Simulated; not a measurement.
# Rh4Pd2, PBEsol: a self-consistent calculation at fixed positions

Program: an electronic-structure code (development build), plane waves with its own PAW datasets. The cell is a known structure type with other elements put in, at an estimated volume. It was generated, and needn't be a real material.

## Input

Lengths are in Å, energies in eV and positions fractional. Keys for the starting density, mixing and convergence are left out.

```yaml
crystal:
  lattice:
    - [0.0, 3.454267, 3.454267]
    - [3.454267, 0.0, 3.454267]
    - [3.454267, 3.454267, 0.0]
  atoms:
    - { symbol: Rh, position: [0.625, 0.625, 0.625] }
    - { symbol: Rh, position: [0.125, 0.625, 0.625] }
    - { symbol: Rh, position: [0.625, 0.625, 0.125] }
    - { symbol: Rh, position: [0.625, 0.125, 0.625] }
    - { symbol: Pd, position: [0.0, 0.0, 0.0] }
    - { symbol: Pd, position: [0.25, 0.25, 0.25] }
kpoints:
  mp_grid: { grid: [5, 5, 5], shift: [0.0, 0.0, 0.0] }
magnetization:
  spin_polarized: false
scf:
  occupations: { method: fermi_dirac, width: 0.0149 }
  lower_state_search: "off"
hamiltonian:
  pseudopotentials: { kind: paw }
  xc: pbesol
basis:
  ecutwfc: 420
```

## Result

- Free energy: -39165.3886 eV per cell, -6527.5648 eV per atom (its zero depends on the PAW datasets)
- Energy extrapolated to zero smearing: -39165.3826 eV per cell
- Valence electrons: 104
- k-points at the start of the run: 10
- Spin: not polarised

Electrons near each atom are the smooth valence density's integral over a sphere (radii in Å: Rh 1.40, Pd 1.40). The spheres may overlap, only waves up to 11 Å⁻¹ are summed, and the values aren't ionic charges.

| Atom | Electrons |
|---|---|
| Rh 1 | 16.81 |
| Rh 2 | 16.81 |
| Rh 3 | 16.81 |
| Rh 4 | 16.81 |
| Pd 5 | 17.28 |
| Pd 6 | 17.28 |

Long-wave Fourier components of the smooth valence density, as its integral over the cell times exp(-iG·r), in electrons:

| h k l | d, Å | Re | Im |
|---|---|---|---|
| 0 1 0 | 3.989 | -4.29 | 4.29 |
| 1 0 0 | 3.989 | -4.29 | 4.29 |
| 0 0 1 | 3.989 | -4.29 | 4.29 |
| 1 1 1 | 3.989 | -4.29 | -4.29 |
| 1 -1 0 | 2.442 | 19.1 | 0.00 |
| 0 1 -1 | 2.442 | 19.1 | 0.00 |
| 1 0 -1 | 2.442 | 19.1 | 0.00 |
| 1 2 1 | 2.442 | 19.1 | 0.00 |
| 2 1 1 | 2.442 | 19.1 | 0.00 |
| 1 1 2 | 2.442 | 19.1 | 0.00 |
| 1 -1 1 | 2.083 | 17.8 | -17.8 |
| 1 -1 -1 | 2.083 | 17.8 | 17.8 |
| 0 2 1 | 2.083 | 17.8 | 17.8 |
| 2 0 1 | 2.083 | 17.8 | 17.8 |

This state isn't known to be the ground state.
